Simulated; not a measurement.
# Al8AuGa2, a composed functional: a self-consistent calculation at fixed positions

Program: an electronic-structure code (development build), plane waves with its own PAW datasets. The cell is a known structure type with other elements put in, at an estimated volume. It was generated, and needn't be a real material.

## Input

Lengths are in Å, energies in eV and positions fractional. Keys for the starting density, mixing and convergence are left out.

```yaml
crystal:
  lattice:
    - [5.263371, 3.354931, 0.0]
    - [5.263371, -3.354931, 0.0]
    - [0.467198, 0.0, -5.976273]
  atoms:
    - { symbol: Al, position: [0.32913, 0.90189, 0.84934] }
    - { symbol: Al, position: [0.09811, 0.67087, 0.15066] }
    - { symbol: Al, position: [0.67087, 0.09811, 0.15066] }
    - { symbol: Al, position: [0.90189, 0.32913, 0.84934] }
    - { symbol: Al, position: [0.38762, 0.38762, 0.7043] }
    - { symbol: Al, position: [0.61238, 0.61238, 0.2957] }
    - { symbol: Au, position: [0.0, 0.0, 0.0] }
    - { symbol: Al, position: [0.166, 0.166, 0.3671] }
    - { symbol: Al, position: [0.834, 0.834, 0.6329] }
    - { symbol: Ga, position: [0.21083, 0.21083, 0.6681] }
    - { symbol: Ga, position: [0.78917, 0.78917, 0.3319] }
kpoints:
  mp_grid: { grid: [3, 3, 3], shift: [0.0, 0.0, 0.0] }
magnetization:
  spin_polarized: false
scf:
  occupations: { method: fermi_dirac }
  lower_state_search: "off"
hamiltonian:
  pseudopotentials: { kind: paw }
  xc: { exchange: slater, correlation: vwn5 }
basis:
  ecutwfc: 420
```

## Result

- Free energy: -24361.4165 eV per cell, -2214.6742 eV per atom (its zero depends on the PAW datasets)
- Energy extrapolated to zero smearing: -24361.3612 eV per cell
- Valence electrons: 69
- k-points at the start of the run: 10
- Spin: not polarised

Electrons near each atom are the smooth valence density's integral over a sphere (radii in Å: Al 1.40, Au 1.40, Ga 1.40). The spheres may overlap, only waves up to 11 Å⁻¹ are summed, and the values aren't ionic charges.

| Atom | Electrons |
|---|---|
| Al 1 | 3.10 |
| Al 2 | 3.10 |
| Al 3 | 3.10 |
| Al 4 | 3.10 |
| Al 5 | 2.42 |
| Al 6 | 2.42 |
| Au 7 | 18.97 |
| Al 8 | 2.41 |
| Al 9 | 2.41 |
| Ga 10 | 13.53 |
| Ga 11 | 13.53 |

Long-wave Fourier components of the smooth valence density, as its integral over the cell times exp(-iG·r), in electrons:

| h k l | d, Å | Re | Im |
|---|---|---|---|
| 0 0 1 | 5.976 | 5.90 | 0.00 |
| 0 1 0 | 5.653 | 22.3 | 0.00 |
| 1 0 0 | 5.653 | 22.3 | 0.00 |
| 1 1 0 | 5.247 | -4.51 | 0.00 |
| 0 1 1 | 4.196 | 31.0 | 0.00 |
| 1 0 1 | 4.196 | 31.0 | 0.00 |
| 1 1 1 | 4.105 | 33.7 | 0.00 |
| 0 1 -1 | 4.023 | -6.39 | 0.00 |
| 1 0 -1 | 4.023 | -6.39 | 0.00 |
| 1 1 -1 | 3.799 | 15.1 | 0.00 |
| 1 -1 0 | 3.355 | 32.7 | 0.00 |
| 1 2 0 | 3.102 | -1.41 | 0.00 |
| 2 1 0 | 3.102 | -1.41 | 0.00 |
| 0 0 2 | 2.988 | 0.85 | 0.00 |

This state isn't known to be the ground state.
